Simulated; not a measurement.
# V3PTb, HSE06: a self-consistent calculation at fixed positions

Program: an electronic-structure code (development build), plane waves with its own PAW datasets. The cell is a known structure type with other elements put in, at an estimated volume. It was generated, and needn't be a real material.

## Input

Lengths are in Å, energies in eV and positions fractional. Keys for the starting density, mixing and convergence are left out.

```yaml
crystal:
  lattice:
    - [4.40310141, 0.0, 0.0]
    - [0.0, 4.40310141, 0.0]
    - [0.0, 0.0, 4.40310141]
  atoms:
    - { symbol: V, position: [0.0, 0.5, 0.5], spin: 2.0 }
    - { symbol: V, position: [0.5, 0.0, 0.5], spin: -2.0 }
    - { symbol: V, position: [0.5, 0.5, 0.0], spin: 2.0 }
    - { symbol: P, position: [0.5, 0.5, 0.5] }
    - { symbol: Tb, position: [0.0, 0.0, 0.0], spin: -6.0 }
kpoints:
  mp_grid: { grid: [4, 4, 4], shift: [0, 0, 0] }
magnetization:
  spin_polarized: true
scf:
  occupations: { method: fermi_dirac }
hamiltonian:
  pseudopotentials: { kind: paw }
  xc: hse06
basis:
  ecutwfc: 420
```

## Result

- Free energy: -19435.2778 eV per cell, -3887.0556 eV per atom (its zero depends on the PAW datasets)
- Energy extrapolated to zero smearing: -19435.2331 eV per cell
- Valence electrons: 63
- k-points at the start of the run: 18
- Spin: collinear
- Total spin moment of the cell: about -3.5 μB

Electrons near each atom are the smooth valence density's integral over a sphere (radii in Å: V 1.40, P 1.39, Tb 1.40). The spheres may overlap, only waves up to 11 Å⁻¹ are summed, and the values aren't ionic charges. The spin moments are the program's own, from other spheres that don't overlap.

| Atom | Electrons | Spin moment, μB |
|---|---|---|
| V 1 | 12.45 | 1.80 |
| V 2 | 12.45 | -1.76 |
| V 3 | 12.45 | 1.80 |
| P 4 | 5.84 | -0.02 |
| Tb 5 | 16.73 | -6.03 |

Long-wave Fourier components of the smooth valence density, as its integral over the cell times exp(-iG·r), in electrons:

| h k l | d, Å | Re | Im |
|---|---|---|---|
| 0 0 1 | 4.403 | 0.99 | 0.00 |
| 0 1 0 | 4.403 | 0.99 | 0.00 |
| 1 0 0 | 4.403 | 0.99 | 0.00 |
| 0 1 1 | 3.114 | 5.14 | 0.00 |
| 0 1 -1 | 3.114 | 5.14 | 0.00 |
| 1 0 1 | 3.114 | 5.15 | 0.00 |
| 1 0 -1 | 3.114 | 5.15 | 0.00 |
| 1 1 0 | 3.114 | 5.14 | 0.00 |
| 1 -1 0 | 3.114 | 5.14 | 0.00 |
| 1 1 1 | 2.542 | 30.5 | 0.00 |
| 1 1 -1 | 2.542 | 30.5 | 0.00 |
| 1 -1 1 | 2.542 | 30.5 | 0.00 |
| 1 -1 -1 | 2.542 | 30.5 | 0.00 |
| 0 0 2 | 2.202 | 28.3 | 0.00 |

This state isn't known to be the ground state. A hybrid can settle in a wrong state on a partly filled d or f shell, so these values are doubtful.
